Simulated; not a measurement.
# KClO4, a composed functional: a self-consistent calculation at fixed positions

Program: an electronic-structure code (development build), plane waves with its own PAW datasets. The cell is strained, with displaced atoms. It was generated, and needn't be a real material.

## Input

Lengths are in Å, energies in eV and positions fractional. Keys for the starting density, mixing and convergence are left out.

```yaml
crystal:
  lattice:
    - [0.103346, 3.917003, 3.675605]
    - [3.802989, 0.106771, 3.67218]
    - [3.859851, 3.970439, 0.049909]
  atoms:
    - { symbol: K, position: [0.482594, 0.483576, 0.504487] }
    - { symbol: Cl, position: [0.972835, 0.016938, 0.007822] }
    - { symbol: O, position: [0.117838, 0.116387, 0.117083] }
    - { symbol: O, position: [0.635863, 0.111122, 0.121796] }
    - { symbol: O, position: [0.126502, 0.111296, 0.611368] }
    - { symbol: O, position: [0.12251, 0.608514, 0.132971] }
kpoints:
  mp_grid: { grid: [4, 4, 4], shift: [0.0, 0.0, 0.0] }
magnetization:
  spin_polarized: false
scf:
  occupations: { method: methfessel_paxton, width: 0.0103 }
  lower_state_search: "off"
hamiltonian:
  pseudopotentials: { kind: paw }
  xc: { exchange: r2scan, correlation: pbe }
total_charge: 2
basis:
  ecutwfc: 500
```

## Result

- Free energy: -4890.5674 eV per cell, -815.0946 eV per atom (its zero depends on the PAW datasets)
- Energy extrapolated to zero smearing: -4890.5674 eV per cell
- Valence electrons: 38
- k-points at the start of the run: 36
- Spin: not polarised

Electrons near each atom are the smooth valence density's integral over a sphere (radii in Å: K 1.40, Cl 1.28, O 0.95). The spheres may overlap, only waves up to 11 Å⁻¹ are summed, and the values aren't ionic charges.

| Atom | Electrons |
|---|---|
| K 1 | 7.75 |
| Cl 2 | 8.10 |
| O 3 | 5.49 |
| O 4 | 5.73 |
| O 5 | 5.26 |
| O 6 | 5.24 |

Long-wave Fourier components of the smooth valence density, as its integral over the cell times exp(-iG·r), in electrons:

| h k l | d, Å | Re | Im |
|---|---|---|---|
| 1 1 1 | 4.450 | 4.68 | 6.37 |
| 0 0 1 | 4.370 | 4.81 | -7.39 |
| 1 0 0 | 4.295 | 5.30 | -6.54 |
| 0 1 0 | 4.291 | 5.46 | -7.77 |
| 1 0 1 | 3.888 | 10.3 | 1.00 |
| 0 1 1 | 3.777 | 9.85 | -0.27 |
| 1 1 0 | 3.648 | 9.76 | 1.53 |
| 1 1 2 | 2.767 | 7.40 | -0.84 |
| 2 1 1 | 2.679 | 6.53 | 2.04 |
| 1 -1 0 | 2.654 | 6.82 | 1.28 |
| 0 1 -1 | 2.642 | 6.97 | 0.12 |
| 1 2 1 | 2.640 | 6.64 | 0.99 |
| 1 0 -1 | 2.608 | 6.52 | 2.08 |
| 2 1 2 | 2.363 | -7.74 | 3.14 |

This state isn't known to be the ground state.
